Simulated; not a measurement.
# Zr2Br2, r2SCAN +U: a self-consistent calculation at fixed positions

Program: an electronic-structure code (development build), plane waves with its own PAW datasets. The cell is strained, with displaced atoms. It was generated, and needn't be a real material.

## Input

Lengths are in Å, energies in eV and positions fractional. Keys for the starting density, mixing and convergence are left out.

```yaml
crystal:
  lattice:
    - [3.558627, -0.000977, -0.000105]
    - [-1.78016, 3.082559, 0.000181]
    - [-1.779875, 1.028242, 9.505237]
  atoms:
    - { symbol: Zr, position: [0.281493, 0.779081, 0.634134] }
    - { symbol: Zr, position: [0.848826, 0.181786, 0.363962] }
    - { symbol: Br, position: [0.386446, 0.6535, 0.151639] }
    - { symbol: Br, position: [0.621456, 0.378107, 0.815142] }
kpoints:
  mp_grid: { grid: [6, 6, 2], shift: [0.0, 0.0, 0.5] }
magnetization:
  spin_polarized: false
scf:
  occupations: { method: fermi_dirac }
  lower_state_search: "off"
hamiltonian:
  pseudopotentials: { kind: paw }
  xc: r2scan
  hubbard:
    projectors: all-electron-ortho-atomic
    sites: [{ species: Br, l: p, u_eff: 4.25 }]
basis:
  ecutwfc: 500
```

## Result

- Free energy: -13977.5562 eV per cell, -3494.3890 eV per atom (its zero depends on the PAW datasets)
- Energy extrapolated to zero smearing: -13977.5374 eV per cell
- Valence electrons: 38
- k-points at the start of the run: 36
- Spin: not polarised

Electrons near each atom are the smooth valence density's integral over a sphere (radii in Å: Zr 1.40, Br 1.40). The spheres may overlap, only waves up to 11 Å⁻¹ are summed, and the values aren't ionic charges.

| Atom | Electrons |
|---|---|
| Zr 1 | 9.87 |
| Zr 2 | 9.75 |
| Br 3 | 6.22 |
| Br 4 | 6.33 |

Eigenvalues of the Hubbard occupation matrices (for one spin):

- Br 3 4p: 0.89 0.91 0.93
- Br 4 4p: 0.89 0.90 0.90

Long-wave Fourier components of the smooth valence density, as its integral over the cell times exp(-iG·r), in electrons:

| h k l | d, Å | Re | Im |
|---|---|---|---|
| 0 0 1 | 9.505 | -8.27 | 0.56 |
| 0 0 2 | 4.753 | -6.80 | -1.17 |
| 0 0 3 | 3.168 | 4.04 | -1.82 |
| 1 -1 -1 | 3.065 | -3.19 | -1.14 |
| 0 1 0 | 3.064 | -0.25 | 0.87 |
| 1 0 0 | 3.063 | -2.11 | -0.96 |
| 1 -1 0 | 3.013 | -8.89 | 5.16 |
| 0 1 1 | 3.013 | -8.54 | -1.38 |
| 1 0 -1 | 3.012 | -7.98 | 3.96 |
| 1 -1 -2 | 2.829 | 1.21 | -2.77 |
| 0 1 -1 | 2.829 | 0.48 | 1.66 |
| 1 0 1 | 2.828 | 0.95 | -2.88 |
| 1 -1 1 | 2.712 | 12.3 | -4.12 |
| 0 1 2 | 2.712 | 13.8 | 1.72 |

This state isn't known to be the ground state.
